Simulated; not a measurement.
# Ca4Au4Pb2N, r2SCAN: a self-consistent calculation at fixed positions

Program: an electronic-structure code (development build), plane waves with its own PAW datasets. The cell is a crystal's, with a point defect. It was generated, and needn't be a real material.

## Input

Lengths are in Å, energies in eV and positions fractional. Keys for the starting density, mixing and convergence are left out.

```yaml
crystal:
  lattice:
    - [8.299308, 0.013138, 0.001054]
    - [0.013138, 8.287927, 0.009452]
    - [0.000502, 0.004498, 3.926688]
  atoms:
    - { symbol: Ca, position: [0.182779, 0.639066, 0.479711] }
    - { symbol: Ca, position: [0.319095, 0.195945, 0.432846] }
    - { symbol: Ca, position: [0.804031, 0.296363, 0.485181] }
    - { symbol: Ca, position: [0.666551, 0.818508, 0.478214] }
    - { symbol: Au, position: [0.609343, 0.111618, 0.967698] }
    - { symbol: Au, position: [0.884338, 0.625585, 0.001299] }
    - { symbol: Au, position: [0.382207, 0.896655, 0.980711] }
    - { symbol: Au, position: [0.143544, 0.387443, 0.000847] }
    - { symbol: Pb, position: [0.018624, 0.994869, 0.045884] }
    - { symbol: Pb, position: [0.501051, 0.503022, 0.013919] }
    - { symbol: "N", position: [0.997397, 0.876446, 0.423561] }
kpoints:
  mp_grid: { grid: [2, 2, 5], shift: [0.0, 0.5, 0.0] }
magnetization:
  spin_polarized: false
scf:
  occupations: { method: fermi_dirac, width: 0.0102 }
  lower_state_search: "off"
hamiltonian:
  pseudopotentials: { kind: paw }
  xc: r2scan
basis:
  ecutwfc: 500
```

## Result

- Free energy: -84170.5619 eV per cell, -7651.8693 eV per atom (its zero depends on the PAW datasets)
- Energy extrapolated to zero smearing: -84170.5590 eV per cell
- Valence electrons: 149
- k-points at the start of the run: 10
- Spin: not polarised

Electrons near each atom are the smooth valence density's integral over a sphere (radii in Å: Ca 1.40, Au 1.40, Pb 1.40, N 1.02). The spheres may overlap, only waves up to 11 Å⁻¹ are summed, and the values aren't ionic charges.

| Atom | Electrons |
|---|---|
| Ca 1 | 8.46 |
| Ca 2 | 8.45 |
| Ca 3 | 8.35 |
| Ca 4 | 8.38 |
| Au 5 | 17.93 |
| Au 6 | 17.82 |
| Au 7 | 17.89 |
| Au 8 | 17.92 |
| Pb 9 | 12.52 |
| Pb 10 | 12.01 |
| N 11 | 4.94 |

Long-wave Fourier components of the smooth valence density, as its integral over the cell times exp(-iG·r), in electrons:

| h k l | d, Å | Re | Im |
|---|---|---|---|
| 1 0 0 | 8.299 | 0.50 | -4.27 |
| 0 1 0 | 8.288 | 3.44 | 2.35 |
| 1 1 0 | 5.874 | -18.8 | 8.87 |
| 1 -1 0 | 5.855 | -12.6 | -2.93 |
| 2 0 0 | 4.150 | 7.97 | -3.34 |
| 0 2 0 | 4.144 | 11.2 | 1.73 |
| 0 0 1 | 3.927 | 45.1 | -6.11 |
| 2 1 0 | 3.715 | -9.66 | 8.57 |
| 1 2 0 | 3.712 | 19.0 | -5.40 |
| 2 -1 0 | 3.706 | 26.4 | -7.54 |
| 1 -2 0 | 3.703 | -21.6 | -8.42 |
| 0 1 1 | 3.552 | -0.03 | -0.79 |
| 1 0 1 | 3.550 | -7.32 | -9.40 |
| 1 0 -1 | 3.549 | -1.99 | 2.22 |

This state isn't known to be the ground state.
